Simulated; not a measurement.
# N3Ca3BBr2O2Sc2, PBE: a self-consistent calculation at fixed positions

Program: an electronic-structure code (development build), plane waves with its own PAW datasets. The cell is a stack of two films. It was generated, and needn't be a real material.

## Input

Lengths are in Å, energies in eV and positions fractional. Keys for the starting density, mixing and convergence are left out.

```yaml
crystal:
  lattice:
    - [3.495279, 0.057875, -0.077471]
    - [0.061167, 3.64489, 0.000575]
    - [-0.388439, 0.002728, 17.331551]
  atoms:
    - { symbol: "N", position: [0.369441, 0.3868, 0.33279] }
    - { symbol: "N", position: [0.412936, 0.38919, 0.044334] }
    - { symbol: Ca, position: [0.866775, 0.895565, 0.303894] }
    - { symbol: Ca, position: [0.89163, 0.875293, 0.065839] }
    - { symbol: "N", position: [0.891825, 0.882957, 0.183356] }
    - { symbol: Ca, position: [0.372825, 0.372436, 0.182681] }
    - { symbol: B, position: [0.411263, 0.36517, 0.401261] }
    - { symbol: Br, position: [0.618428, 0.492538, 0.709584] }
    - { symbol: Br, position: [0.106156, 0.027815, 0.531769] }
    - { symbol: O, position: [0.102762, 0.003276, 0.858659] }
    - { symbol: O, position: [0.613289, 0.467235, 0.88791] }
    - { symbol: Sc, position: [0.101558, 0.480713, 0.816677] }
    - { symbol: Sc, position: [0.584469, 0.003665, 0.92315] }
kpoints:
  mp_grid: { grid: [5, 5, 1], shift: [0.0, 0.5, 0.5] }
magnetization:
  spin_polarized: false
scf:
  occupations: { method: cold, width: 0.2695 }
  lower_state_search: "off"
hamiltonian:
  pseudopotentials: { kind: paw }
  xc: pbe
basis:
  ecutwfc: 420
```

## Result

- Free energy: -17740.5376 eV per cell, -1364.6567 eV per atom (its zero depends on the PAW datasets)
- Energy extrapolated to zero smearing: -17740.5571 eV per cell
- Valence electrons: 96
- k-points at the start of the run: 13
- Spin: not polarised

Electrons near each atom are the smooth valence density's integral over a sphere (radii in Å: N 1.02, Ca 1.40, B 1.15, Br 1.40, O 0.95, Sc 1.40). The spheres may overlap, only waves up to 11 Å⁻¹ are summed, and the values aren't ionic charges.

| Atom | Electrons |
|---|---|
| N 1 | 5.29 |
| N 2 | 4.61 |
| Ca 3 | 8.76 |
| Ca 4 | 8.95 |
| N 5 | 4.88 |
| Ca 6 | 8.68 |
| B 7 | 3.77 |
| Br 8 | 6.18 |
| Br 9 | 5.82 |
| O 10 | 5.86 |
| O 11 | 5.87 |
| Sc 12 | 10.33 |
| Sc 13 | 10.51 |

Long-wave Fourier components of the smooth valence density, as its integral over the cell times exp(-iG·r), in electrons:

| h k l | d, Å | Re | Im |
|---|---|---|---|
| 0 0 1 | 17.319 | 25.4 | -2.70 |
| 0 0 2 | 8.659 | -8.50 | 14.1 |
| 0 0 3 | 5.773 | -10.6 | 7.49 |
| 0 0 4 | 4.330 | -9.90 | -9.44 |
| 0 1 0 | 3.643 | 1.08 | -2.83 |
| 0 1 1 | 3.566 | 3.62 | -5.53 |
| 0 1 -1 | 3.564 | -0.60 | 7.92 |
| 1 0 0 | 3.491 | 0.36 | 0.92 |
| 0 0 5 | 3.464 | -10.6 | -1.41 |
| 1 0 -1 | 3.452 | -4.93 | 4.91 |
| 1 0 1 | 3.393 | -2.65 | 4.93 |
| 0 1 2 | 3.360 | 14.5 | -0.07 |
| 0 1 -2 | 3.357 | 8.64 | -0.07 |
| 1 0 -2 | 3.289 | -5.61 | 3.77 |

This state isn't known to be the ground state.
